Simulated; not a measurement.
# SbF6, r2SCAN: a self-consistent calculation at fixed positions

Program: an electronic-structure code (development build), plane waves with its own PAW datasets. The system is an isolated atom, molecule or cluster in a periodic box.

## Input

Lengths are in Å, energies in eV and positions fractional. Keys for the starting density, mixing and convergence are left out.

```yaml
crystal:
  lattice:
    - [11.800108, 0.0, 0.0]
    - [0.0, 11.590232, 0.0]
    - [0.0, 0.0, 11.529804]
  atoms:
    - { symbol: Sb, position: [0.499229602, 0.500657832, 0.501595937], spin: 1.0 }
    - { symbol: F, position: [0.631000268, 0.511495254, 0.567803811], spin: 0.0 }
    - { symbol: F, position: [0.459232243, 0.635270219, 0.556118691], spin: 0.0 }
    - { symbol: F, position: [0.368999732, 0.491095008, 0.430202531], spin: 0.0 }
    - { symbol: F, position: [0.538824473, 0.364729781, 0.44242814], spin: 0.0 }
    - { symbol: F, position: [0.439727328, 0.434497453, 0.62272609], spin: 0.0 }
    - { symbol: F, position: [0.556320496, 0.569482131, 0.37727391], spin: 0.0 }
kpoints:
  mp_grid: { grid: [1, 1, 1], shift: [0.0, 0.0, 0.0] }
magnetization:
  spin_polarized: true
scf:
  occupations: { method: fermi_dirac }
hamiltonian:
  pseudopotentials: { kind: paw }
  xc: r2scan
basis:
  ecutwfc: 500
```

## Result

- Free energy: -11351.5876 eV per cell, -1621.6554 eV per atom (its zero depends on the PAW datasets)
- Energy extrapolated to zero smearing: -11351.4888 eV per cell
- Valence electrons: 57
- k-points at the start of the run: 1
- Spin: collinear
- Total spin moment of the cell: about 1.0 μB

Electrons near each atom are the smooth valence density's integral over a sphere (radii in Å: Sb 1.40, F 0.96). The spheres may overlap, only waves up to 11 Å⁻¹ are summed, and the values aren't ionic charges. The spin moments are the program's own, from other spheres that don't overlap.

| Atom | Electrons | Spin moment, μB |
|---|---|---|
| Sb 1 | 16.51 | -0.01 |
| F 2 | 6.82 | 0.13 |
| F 3 | 6.81 | 0.15 |
| F 4 | 6.81 | 0.15 |
| F 5 | 6.77 | 0.17 |
| F 6 | 6.82 | 0.13 |
| F 7 | 6.78 | 0.18 |

Long-wave Fourier components of the smooth valence density, as its integral over the cell times exp(-iG·r), in electrons:

| h k l | d, Å | Re | Im |
|---|---|---|---|
| 1 0 0 | 11.800 | -49.8 | -0.31 |
| 0 1 0 | 11.590 | -49.5 | 0.33 |
| 0 0 1 | 11.530 | -49.4 | 0.00 |
| 1 1 0 | 8.269 | 42.7 | 0.01 |
| 1 -1 0 | 8.269 | 43.0 | 0.58 |
| 1 0 1 | 8.247 | 43.6 | 0.26 |
| 1 0 -1 | 8.247 | 42.8 | 0.21 |
| 0 1 1 | 8.174 | 42.9 | -0.35 |
| 0 1 -1 | 8.174 | 43.0 | -0.22 |
| 1 1 1 | 6.719 | -37.1 | 0.05 |
| 1 1 -1 | 6.719 | -37.9 | 0.02 |
| 1 -1 1 | 6.719 | -36.6 | -0.38 |
| 1 -1 -1 | 6.719 | -37.0 | -0.53 |
| 2 0 0 | 5.900 | 32.6 | 0.51 |

This state isn't known to be the ground state.
